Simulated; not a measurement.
# Pb4As2O6Cl4, a composed functional: a self-consistent calculation at fixed positions

Program: an electronic-structure code (development build), plane waves with its own PAW datasets. The cell is strained, with displaced atoms. It was generated, and needn't be a real material.

## Input

Lengths are in Å, energies in eV and positions fractional. Keys for the starting density, mixing and convergence are left out.

```yaml
crystal:
  lattice:
    - [6.170296, -0.038895, -0.117877]
    - [-0.033525, 5.403553, -0.002999]
    - [-0.278607, -0.004365, 9.272972]
  atoms:
    - { symbol: Pb, position: [0.284888, 0.261644, 0.423832] }
    - { symbol: Pb, position: [0.702566, 0.726245, 0.562997] }
    - { symbol: Pb, position: [0.52728, 0.227976, 0.845053] }
    - { symbol: Pb, position: [0.475117, 0.77082, 0.165442] }
    - { symbol: As, position: [0.77972, 0.234621, 0.313957] }
    - { symbol: As, position: [0.247741, 0.748094, 0.676939] }
    - { symbol: O, position: [0.724507, 0.262852, 0.124544] }
    - { symbol: O, position: [0.257656, 0.745851, 0.876809] }
    - { symbol: O, position: [0.600736, 0.028405, 0.370837] }
    - { symbol: O, position: [0.405076, 0.506999, 0.646988] }
    - { symbol: O, position: [0.400494, 0.005287, 0.656626] }
    - { symbol: O, position: [0.576155, 0.524675, 0.360183] }
    - { symbol: Cl, position: [0.223202, 0.246092, 0.113799] }
    - { symbol: Cl, position: [0.762856, 0.739128, 0.89877] }
    - { symbol: Cl, position: [0.870019, 0.220893, 0.662414] }
    - { symbol: Cl, position: [0.119739, 0.756358, 0.339778] }
kpoints:
  mp_grid: { grid: [3, 4, 2], shift: [0.0, 0.5, 0.5] }
magnetization:
  spin_polarized: false
scf:
  occupations: { method: fermi_dirac }
  lower_state_search: "off"
hamiltonian:
  pseudopotentials: { kind: paw }
  xc: { exchange: { rpbe: 0.19, slater: 0.81 }, correlation: lyp }
basis:
  ecutwfc: 420
```

## Result

- Free energy: -63262.8088 eV per cell, -3953.9256 eV per atom (its zero depends on the PAW datasets)
- Energy extrapolated to zero smearing: -63262.6850 eV per cell
- Valence electrons: 150
- k-points at the start of the run: 12
- Spin: not polarised

Electrons near each atom are the smooth valence density's integral over a sphere (radii in Å: Pb 1.40, As 1.40, O 0.95, Cl 1.28). The spheres may overlap, only waves up to 11 Å⁻¹ are summed, and the values aren't ionic charges.

| Atom | Electrons |
|---|---|
| Pb 1 | 11.89 |
| Pb 2 | 11.93 |
| Pb 3 | 11.82 |
| Pb 4 | 11.81 |
| As 5 | 15.17 |
| As 6 | 15.75 |
| O 7 | 5.52 |
| O 8 | 5.45 |
| O 9 | 5.79 |
| O 10 | 5.78 |
| O 11 | 5.76 |
| O 12 | 5.61 |
| Cl 13 | 6.09 |
| Cl 14 | 6.06 |
| Cl 15 | 6.16 |
| Cl 16 | 6.16 |

Long-wave Fourier components of the smooth valence density, as its integral over the cell times exp(-iG·r), in electrons:

| h k l | d, Å | Re | Im |
|---|---|---|---|
| 0 0 1 | 9.266 | -24.1 | -1.34 |
| 1 0 0 | 6.164 | -36.0 | -0.53 |
| 0 1 0 | 5.403 | 1.96 | -0.06 |
| 1 0 -1 | 5.252 | -14.3 | 2.85 |
| 1 0 1 | 5.019 | 14.4 | -1.47 |
| 0 1 -1 | 4.671 | 20.9 | -0.78 |
| 0 1 1 | 4.665 | -17.0 | -1.60 |
| 0 0 2 | 4.633 | -18.2 | 1.15 |
| 1 -1 0 | 4.089 | -15.7 | 3.22 |
| 1 1 0 | 4.038 | 14.8 | -1.45 |
| 1 0 -2 | 3.794 | 13.9 | 1.17 |
| 1 -1 -1 | 3.785 | -17.8 | -1.59 |
| 1 1 -1 | 3.748 | 10.8 | -0.11 |
| 1 -1 1 | 3.698 | 3.46 | -4.48 |

This state isn't known to be the ground state.
